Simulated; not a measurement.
# Sm6Ge10, a composed functional: a self-consistent calculation at fixed positions

Program: an electronic-structure code (development build), plane waves with its own PAW datasets. The cell is strained, with displaced atoms. It was generated, and needn't be a real material.

## Input

Lengths are in Å, energies in eV and positions fractional. Keys for the starting density, mixing and convergence are left out.

```yaml
crystal:
  lattice:
    - [-6.005837, 0.041831, 0.014889]
    - [2.985195, -0.098344, 7.002068]
    - [2.940203, 8.686589, -0.104969]
  atoms:
    - { symbol: Sm, position: [0.998744, 0.996107, 0.995862] }
    - { symbol: Sm, position: [0.250948, 0.505833, 0.502817] }
    - { symbol: Sm, position: [0.567161, 0.526909, 0.155092] }
    - { symbol: Sm, position: [0.923747, 0.51412, 0.835408] }
    - { symbol: Sm, position: [0.344025, 0.01538, 0.669742] }
    - { symbol: Sm, position: [0.653974, 0.021574, 0.353667] }
    - { symbol: Ge, position: [0.430056, 0.890222, 0.000405] }
    - { symbol: Ge, position: [0.682889, 0.393013, 0.491428] }
    - { symbol: Ge, position: [0.93701, 0.302657, 0.144552] }
    - { symbol: Ge, position: [0.370809, 0.300063, 0.844136] }
    - { symbol: Ge, position: [0.796516, 0.813456, 0.634648] }
    - { symbol: Ge, position: [0.042298, 0.826497, 0.350144] }
    - { symbol: Ge, position: [0.19, 0.68315, 0.179621] }
    - { symbol: Ge, position: [0.493986, 0.681248, 0.845038] }
    - { symbol: Ge, position: [0.905092, 0.179405, 0.675026] }
    - { symbol: Ge, position: [0.246915, 0.158323, 0.318726] }
kpoints:
  mp_grid: { grid: [4, 3, 2], shift: [0.0, 0.0, 0.5] }
magnetization:
  spin_polarized: false
scf:
  occupations: { method: fermi_dirac }
  lower_state_search: "off"
hamiltonian:
  pseudopotentials: { kind: paw }
  xc: { exchange: rpbe, correlation: pbe }
basis:
  ecutwfc: 420
```

## Result

- Free energy: -92520.2062 eV per cell, -5782.5129 eV per atom (its zero depends on the PAW datasets)
- Energy extrapolated to zero smearing: -92517.9307 eV per cell
- Valence electrons: 236
- k-points at the start of the run: 12
- Spin: not polarised

Electrons near each atom are the smooth valence density's integral over a sphere (radii in Å: Sm 1.40, Ge 1.40). The spheres may overlap, only waves up to 11 Å⁻¹ are summed, and the values aren't ionic charges.

| Atom | Electrons |
|---|---|
| Sm 1 | 13.73 |
| Sm 2 | 13.69 |
| Sm 3 | 13.71 |
| Sm 4 | 13.74 |
| Sm 5 | 13.77 |
| Sm 6 | 13.74 |
| Ge 7 | 13.01 |
| Ge 8 | 12.92 |
| Ge 9 | 12.90 |
| Ge 10 | 12.97 |
| Ge 11 | 12.89 |
| Ge 12 | 13.05 |
| Ge 13 | 13.07 |
| Ge 14 | 13.05 |
| Ge 15 | 13.09 |
| Ge 16 | 13.15 |

Long-wave Fourier components of the smooth valence density, as its integral over the cell times exp(-iG·r), in electrons:

| h k l | d, Å | Re | Im |
|---|---|---|---|
| 0 0 1 | 8.705 | 0.30 | 0.07 |
| 0 1 0 | 7.008 | 4.65 | 1.27 |
| 0 1 -1 | 5.519 | -6.55 | 12.6 |
| 0 1 1 | 5.401 | -1.66 | 10.5 |
| 1 -1 0 | 5.286 | 3.14 | 2.50 |
| 1 0 0 | 5.278 | 2.75 | -8.47 |
| 1 0 -1 | 5.264 | 6.79 | -1.24 |
| 1 -1 -1 | 5.220 | 4.11 | -0.05 |
| 0 0 2 | 4.353 | -10.8 | 2.43 |
| 1 -1 1 | 4.040 | -7.14 | 18.3 |
| 1 0 1 | 4.012 | -13.3 | -18.9 |
| 1 0 -2 | 3.995 | -19.9 | 18.6 |
| 1 -1 -2 | 3.953 | -17.9 | -2.75 |
| 0 1 -2 | 3.735 | -1.55 | 2.28 |

This state isn't known to be the ground state.
